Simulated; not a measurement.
# IrO6Ba2Zr, PBE: a self-consistent calculation at fixed positions

Program: an electronic-structure code (development build), plane waves with its own PAW datasets. The cell is a known structure type with other elements put in, then strained and with its atoms displaced. It was generated, and needn't be a real material.

## Input

Lengths are in Å, energies in eV and positions fractional. Keys for the starting density, mixing and convergence are left out.

```yaml
crystal:
  lattice:
    - [5.848734, -0.10621, 0.06084]
    - [2.789407, 5.068913, 0.034302]
    - [2.901297, 1.642196, 4.852111]
  atoms:
    - { symbol: Ir, position: [0.47226, 0.523564, 0.499647] }
    - { symbol: O, position: [0.747203, 0.708787, 0.263727] }
    - { symbol: O, position: [0.237442, 0.730901, 0.694803] }
    - { symbol: O, position: [0.710721, 0.27143, 0.728683] }
    - { symbol: O, position: [0.26999, 0.265991, 0.713881] }
    - { symbol: O, position: [0.319448, 0.71322, 0.260196] }
    - { symbol: O, position: [0.675615, 0.302558, 0.281438] }
    - { symbol: Ba, position: [0.239167, 0.268357, 0.214739] }
    - { symbol: Ba, position: [0.747963, 0.768798, 0.752055] }
    - { symbol: Zr, position: [0.996694, 0.964889, 0.013958] }
kpoints:
  mp_grid: { grid: [4, 4, 4], shift: [0.0, 0.0, 0.0] }
magnetization:
  spin_polarized: false
scf:
  occupations: { method: cold, width: 0.0306 }
  lower_state_search: "off"
hamiltonian:
  pseudopotentials: { kind: paw }
  xc: pbe
basis:
  ecutwfc: 420
```

## Result

- Free energy: -31425.5903 eV per cell, -3142.5590 eV per atom (its zero depends on the PAW datasets)
- Energy extrapolated to zero smearing: -31425.5903 eV per cell
- Valence electrons: 85
- k-points at the start of the run: 36
- Spin: not polarised

Electrons near each atom are the smooth valence density's integral over a sphere (radii in Å: Ir 1.40, O 0.95, Ba 1.40, Zr 1.40). The spheres may overlap, only waves up to 11 Å⁻¹ are summed, and the values aren't ionic charges.

| Atom | Electrons |
|---|---|
| Ir 1 | 18.40 |
| O 2 | 5.77 |
| O 3 | 5.93 |
| O 4 | 5.67 |
| O 5 | 5.73 |
| O 6 | 5.94 |
| O 7 | 5.75 |
| Ba 8 | 7.40 |
| Ba 9 | 7.42 |
| Zr 10 | 9.92 |

Long-wave Fourier components of the smooth valence density, as its integral over the cell times exp(-iG·r), in electrons:

| h k l | d, Å | Re | Im |
|---|---|---|---|
| 1 0 0 | 4.851 | -10.6 | -2.19 |
| 0 1 0 | 4.827 | -11.1 | 3.68 |
| 0 0 1 | 4.820 | -8.92 | -0.94 |
| 1 1 1 | 4.727 | -13.5 | 0.01 |
| 1 0 1 | 4.236 | 20.1 | 4.37 |
| 0 1 1 | 4.175 | 20.7 | 2.11 |
| 1 1 0 | 4.079 | 19.5 | 4.01 |
| 1 -1 0 | 3.006 | 15.2 | -0.17 |
| 0 1 -1 | 2.954 | 13.1 | -2.90 |
| 1 0 -1 | 2.945 | 13.8 | 0.23 |
| 1 1 2 | 2.943 | 14.8 | 0.42 |
| 2 1 1 | 2.922 | 12.9 | 8.11 |
| 1 2 1 | 2.891 | 13.6 | -1.83 |
| 1 -1 1 | 2.560 | -1.02 | -4.72 |

This state isn't known to be the ground state.
